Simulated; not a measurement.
# FeHgSr3, PBE: a self-consistent calculation at fixed positions

Program: an electronic-structure code (development build), plane waves with its own PAW datasets. The cell is a known structure type with other elements put in, then strained and with its atoms displaced. It was generated, and needn't be a real material.

## Input

Lengths are in Å, energies in eV and positions fractional. Keys for the starting density, mixing and convergence are left out.

```yaml
crystal:
  lattice:
    - [5.327898, 0.01586, 0.036295]
    - [0.01586, 5.307063, 0.008297]
    - [0.036295, 0.008297, 5.319252]
  atoms:
    - { symbol: Fe, position: [0.985884, 0.009209, 0.034514], spin: 4.0 }
    - { symbol: Hg, position: [0.51335, 0.469495, 0.533585] }
    - { symbol: Sr, position: [0.045077, 0.502587, 0.526056] }
    - { symbol: Sr, position: [0.476857, 0.951355, 0.462063] }
    - { symbol: Sr, position: [0.555467, 0.522506, 0.035375] }
kpoints:
  mp_grid: { grid: [4, 4, 4], shift: [0.0, 0.5, 0.0] }
magnetization:
  spin_polarized: true
scf:
  occupations: { method: fermi_dirac }
hamiltonian:
  pseudopotentials: { kind: paw }
  xc: pbe
basis:
  ecutwfc: 420
```

## Result

- Free energy: -28920.4239 eV per cell, -5784.0848 eV per atom (its zero depends on the PAW datasets)
- Energy extrapolated to zero smearing: -28920.3330 eV per cell
- Valence electrons: 66
- k-points at the start of the run: 32
- Spin: collinear
- Total spin moment of the cell: about 2.7 μB

Electrons near each atom are the smooth valence density's integral over a sphere (radii in Å: Fe 1.40, Hg 1.40, Sr 1.40). The spheres may overlap, only waves up to 11 Å⁻¹ are summed, and the values aren't ionic charges. The spin moments are the program's own, from other spheres that don't overlap.

| Atom | Electrons | Spin moment, μB |
|---|---|---|
| Fe 1 | 14.93 | 3.08 |
| Hg 2 | 19.16 | 0.00 |
| Sr 3 | 8.29 | -0.02 |
| Sr 4 | 8.27 | -0.03 |
| Sr 5 | 8.26 | -0.03 |

Long-wave Fourier components of the smooth valence density, as its integral over the cell times exp(-iG·r), in electrons:

| h k l | d, Å | Re | Im |
|---|---|---|---|
| 1 0 0 | 5.327 | -10.1 | 2.09 |
| 0 0 1 | 5.319 | -10.1 | -1.69 |
| 0 1 0 | 5.307 | -10.2 | -0.66 |
| 1 0 1 | 3.790 | 22.0 | 1.89 |
| 1 1 0 | 3.771 | 21.7 | -1.51 |
| 0 1 1 | 3.763 | 22.2 | -5.70 |
| 0 1 -1 | 3.751 | 20.2 | 7.76 |
| 1 -1 0 | 3.749 | 21.0 | -0.85 |
| 1 0 -1 | 3.739 | 20.9 | 6.57 |
| 1 1 1 | 3.094 | 10.2 | -3.03 |
| 1 -1 1 | 3.075 | 13.6 | 1.44 |
| 1 1 -1 | 3.059 | 12.9 | -1.96 |
| 1 -1 -1 | 3.054 | 11.8 | 2.62 |
| 2 0 0 | 2.664 | 31.5 | -3.45 |

This state isn't known to be the ground state.
